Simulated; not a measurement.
# Pb2Ti2O6, r2SCAN +U: a self-consistent calculation at fixed positions

Program: an electronic-structure code (development build), plane waves with its own PAW datasets. The cell matches entry 2107524 of the Crystallography Open Database, at 1.038 times its volume per atom.

## Input

Lengths are in Å, energies in eV and positions fractional. Keys for the starting density, mixing and convergence are left out.

```yaml
crystal:
  lattice:
    - [3.97004173, 0.0, 4.1537059]
    - [0.0, 3.97004173, 0.0]
    - [3.97004173, 0.0, -4.1537059]
  atoms:
    - { symbol: Pb, position: [0.0, 0.0, 0.0], spin: 0.0 }
    - { symbol: Pb, position: [0.5, 0.0, 0.5], spin: 0.0 }
    - { symbol: Ti, position: [0.01625, 0.5, 0.48375], spin: 1.0 }
    - { symbol: Ti, position: [0.51625, 0.5, 0.98375], spin: -1.0 }
    - { symbol: O, position: [0.298, 0.5, 0.202], spin: 0.0 }
    - { symbol: O, position: [0.798, 0.5, 0.702], spin: 0.0 }
    - { symbol: O, position: [0.048, 0.0, 0.452], spin: 0.0 }
    - { symbol: O, position: [0.548, 0.0, 0.952], spin: 0.0 }
    - { symbol: O, position: [0.298, 0.5, 0.702], spin: 0.0 }
    - { symbol: O, position: [0.798, 0.5, 0.202], spin: 0.0 }
kpoints:
  mp_grid: { grid: [3, 5, 3], shift: [0.0, 0.5, 0.0] }
magnetization:
  spin_polarized: true
scf:
  occupations: { method: fermi_dirac }
hamiltonian:
  pseudopotentials: { kind: paw }
  xc: r2scan
  hubbard:
    projectors: atomic
    sites: [{ species: Ti, l: d, u: 3.12, j: 0.96 }]
total_charge: 1
basis:
  ecutwfc: 500
```

## Result

- Free energy: -32275.7912 eV per cell, -3227.5791 eV per atom (its zero depends on the PAW datasets)
- Energy extrapolated to zero smearing: -32275.7106 eV per cell
- Valence electrons: 87
- k-points at the start of the run: 12
- Spin: collinear
- Total spin moment of the cell: about -0.5 μB

Electrons near each atom are the smooth valence density's integral over a sphere (radii in Å: Pb 1.40, Ti 1.40, O 0.95). The spheres may overlap, only waves up to 11 Å⁻¹ are summed, and the values aren't ionic charges. The spin moments are the program's own, from other spheres that don't overlap.

| Atom | Electrons | Spin moment, μB |
|---|---|---|
| Pb 1 | 11.67 | -0.02 |
| Pb 2 | 11.67 | -0.02 |
| Ti 3 | 11.61 | 0.02 |
| Ti 4 | 11.61 | 0.02 |
| O 5 | 5.65 | -0.07 |
| O 6 | 5.65 | -0.07 |
| O 7 | 5.66 | -0.08 |
| O 8 | 5.66 | -0.08 |
| O 9 | 5.66 | -0.09 |
| O 10 | 5.66 | -0.09 |

Long-wave Fourier components of the smooth valence density, as its integral over the cell times exp(-iG·r), in electrons:

| h k l | d, Å | Re | Im |
|---|---|---|---|
| 1 0 -1 | 4.154 | -6.44 | 9.35 |
| 0 1 0 | 3.970 | -8.58 | 0.00 |
| 1 0 1 | 3.970 | -8.58 | 0.00 |
| 0 0 2 | 2.870 | 20.4 | -2.19 |
| 1 1 -1 | 2.870 | 20.4 | 2.19 |
| 1 -1 -1 | 2.870 | 20.4 | 2.19 |
| 2 0 0 | 2.870 | 20.4 | 2.19 |
| 1 1 1 | 2.807 | 18.7 | 0.00 |
| 1 -1 1 | 2.807 | 18.7 | 0.00 |
| 0 1 2 | 2.326 | 17.9 | 10.2 |
| 0 1 -2 | 2.326 | 17.9 | -10.2 |
| 2 1 0 | 2.326 | 17.9 | -10.2 |
| 2 -1 0 | 2.326 | 17.9 | -10.2 |
| 2 0 -2 | 2.077 | 25.1 | -21.9 |

This state isn't known to be the ground state.
